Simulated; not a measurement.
# CsCd4Sc3, a composed functional: a self-consistent calculation at fixed positions

Program: an electronic-structure code (development build), plane waves with its own PAW datasets. The cell is a known structure type with other elements put in, at an estimated volume. It was generated, and needn't be a real material.

## Input

Lengths are in Å, energies in eV and positions fractional. Keys for the starting density, mixing and convergence are left out.

```yaml
crystal:
  lattice:
    - [4.500285, 0.0, 0.0]
    - [0.0, 4.500285, 0.0]
    - [0.0, 0.0, 10.790081]
  atoms:
    - { symbol: Cs, position: [0.0, 0.0, 0.5] }
    - { symbol: Cd, position: [0.0, 0.5, 0.16323] }
    - { symbol: Cd, position: [0.5, 0.0, 0.16323] }
    - { symbol: Cd, position: [0.0, 0.5, 0.83677] }
    - { symbol: Cd, position: [0.5, 0.0, 0.83677] }
    - { symbol: Sc, position: [0.5, 0.5, 0.3015] }
    - { symbol: Sc, position: [0.5, 0.5, 0.6985] }
    - { symbol: Sc, position: [0.0, 0.0, 0.0] }
kpoints:
  mp_grid: { grid: [4, 4, 2], shift: [0.0, 0.0, 0.0] }
magnetization:
  spin_polarized: false
scf:
  occupations: { method: fermi_dirac }
  lower_state_search: "off"
hamiltonian:
  pseudopotentials: { kind: paw }
  xc: { exchange: r2scan, correlation: pbe }
basis:
  ecutwfc: 500
```

## Result

- Free energy: -45173.8844 eV per cell, -5646.7355 eV per atom (its zero depends on the PAW datasets)
- Energy extrapolated to zero smearing: -45173.7450 eV per cell
- Valence electrons: 122
- k-points at the start of the run: 12
- Spin: not polarised

Electrons near each atom are the smooth valence density's integral over a sphere (radii in Å: Cs 1.40, Cd 1.40, Sc 1.40). The spheres may overlap, only waves up to 11 Å⁻¹ are summed, and the values aren't ionic charges.

| Atom | Electrons |
|---|---|
| Cs 1 | 6.71 |
| Cd 2 | 18.95 |
| Cd 3 | 18.95 |
| Cd 4 | 18.95 |
| Cd 5 | 18.95 |
| Sc 6 | 9.52 |
| Sc 7 | 9.52 |
| Sc 8 | 9.54 |

Long-wave Fourier components of the smooth valence density, as its integral over the cell times exp(-iG·r), in electrons:

| h k l | d, Å | Re | Im |
|---|---|---|---|
| 0 0 1 | 10.790 | 35.8 | 0.00 |
| 0 0 2 | 5.395 | -31.5 | 0.00 |
| 0 1 0 | 4.500 | -2.94 | 0.00 |
| 1 0 0 | 4.500 | -2.94 | 0.00 |
| 0 1 1 | 4.154 | 7.93 | 0.00 |
| 0 1 -1 | 4.154 | 7.93 | 0.00 |
| 1 0 1 | 4.154 | 7.93 | 0.00 |
| 1 0 -1 | 4.154 | 7.93 | 0.00 |
| 0 0 3 | 3.597 | -44.9 | 0.00 |
| 0 1 2 | 3.456 | 21.8 | 0.00 |
| 0 1 -2 | 3.456 | 21.8 | 0.00 |
| 1 0 2 | 3.456 | 21.8 | 0.00 |
| 1 0 -2 | 3.456 | 21.8 | 0.00 |
| 1 1 0 | 3.182 | -32.9 | 0.00 |

This state isn't known to be the ground state.
